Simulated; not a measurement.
# SmS2K, a composed functional: a self-consistent calculation at fixed positions

Program: an electronic-structure code (development build), plane waves with its own PAW datasets. The cell is a known structure type with other elements put in, at an estimated volume. It was generated, and needn't be a real material.

## Input

Lengths are in Å, energies in eV and positions fractional. Keys for the starting density, mixing and convergence are left out.

```yaml
crystal:
  lattice:
    - [2.021438, 3.501229, 0.0]
    - [-2.021438, 3.501229, 0.0]
    - [0.0, -2.334153, 7.442354]
  atoms:
    - { symbol: Sm, position: [0.5, 0.5, 0.5] }
    - { symbol: S, position: [0.2321, 0.2321, 0.6963] }
    - { symbol: S, position: [0.7679, 0.7679, 0.3037] }
    - { symbol: K, position: [0.0, 0.0, 0.0] }
kpoints:
  mp_grid: { grid: [5, 5, 3], shift: [0.0, 0.0, 0.5] }
magnetization:
  spin_polarized: false
scf:
  occupations: { method: fermi_dirac }
  lower_state_search: "off"
hamiltonian:
  pseudopotentials: { kind: paw }
  xc: { exchange: pbe, correlation: vwn5 }
basis:
  ecutwfc: 420
```

## Result

- Free energy: -11716.1001 eV per cell, -2929.0250 eV per atom (its zero depends on the PAW datasets)
- Energy extrapolated to zero smearing: -11715.8598 eV per cell
- Valence electrons: 37
- k-points at the start of the run: 24
- Spin: not polarised

Electrons near each atom are the smooth valence density's integral over a sphere (radii in Å: Sm 1.40, S 1.32, K 1.40). The spheres may overlap, only waves up to 11 Å⁻¹ are summed, and the values aren't ionic charges.

| Atom | Electrons |
|---|---|
| Sm 1 | 13.73 |
| S 2 | 5.45 |
| S 3 | 5.45 |
| K 4 | 7.85 |

Long-wave Fourier components of the smooth valence density, as its integral over the cell times exp(-iG·r), in electrons:

| h k l | d, Å | Re | Im |
|---|---|---|---|
| 0 0 1 | 7.442 | -9.75 | 0.00 |
| 0 0 2 | 3.721 | 10.5 | 0.00 |
| 1 1 -1 | 3.459 | -3.33 | 0.00 |
| 0 1 0 | 3.459 | -3.33 | 0.00 |
| 1 0 0 | 3.459 | -3.33 | 0.00 |
| 1 1 0 | 3.341 | 8.78 | 0.00 |
| 0 1 -1 | 3.341 | 8.78 | 0.00 |
| 1 0 -1 | 3.341 | 8.78 | 0.00 |
| 1 1 -2 | 2.966 | 18.5 | 0.00 |
| 0 1 1 | 2.966 | 18.5 | 0.00 |
| 1 0 1 | 2.966 | 18.5 | 0.00 |
| 0 1 -2 | 2.755 | -0.82 | 0.00 |
| 1 0 -2 | 2.755 | -0.82 | 0.00 |
| 1 1 1 | 2.755 | -0.82 | 0.00 |

A later search on this cell and these settings reached a state 8.9 meV per atom lower, so the state above isn't the ground state.
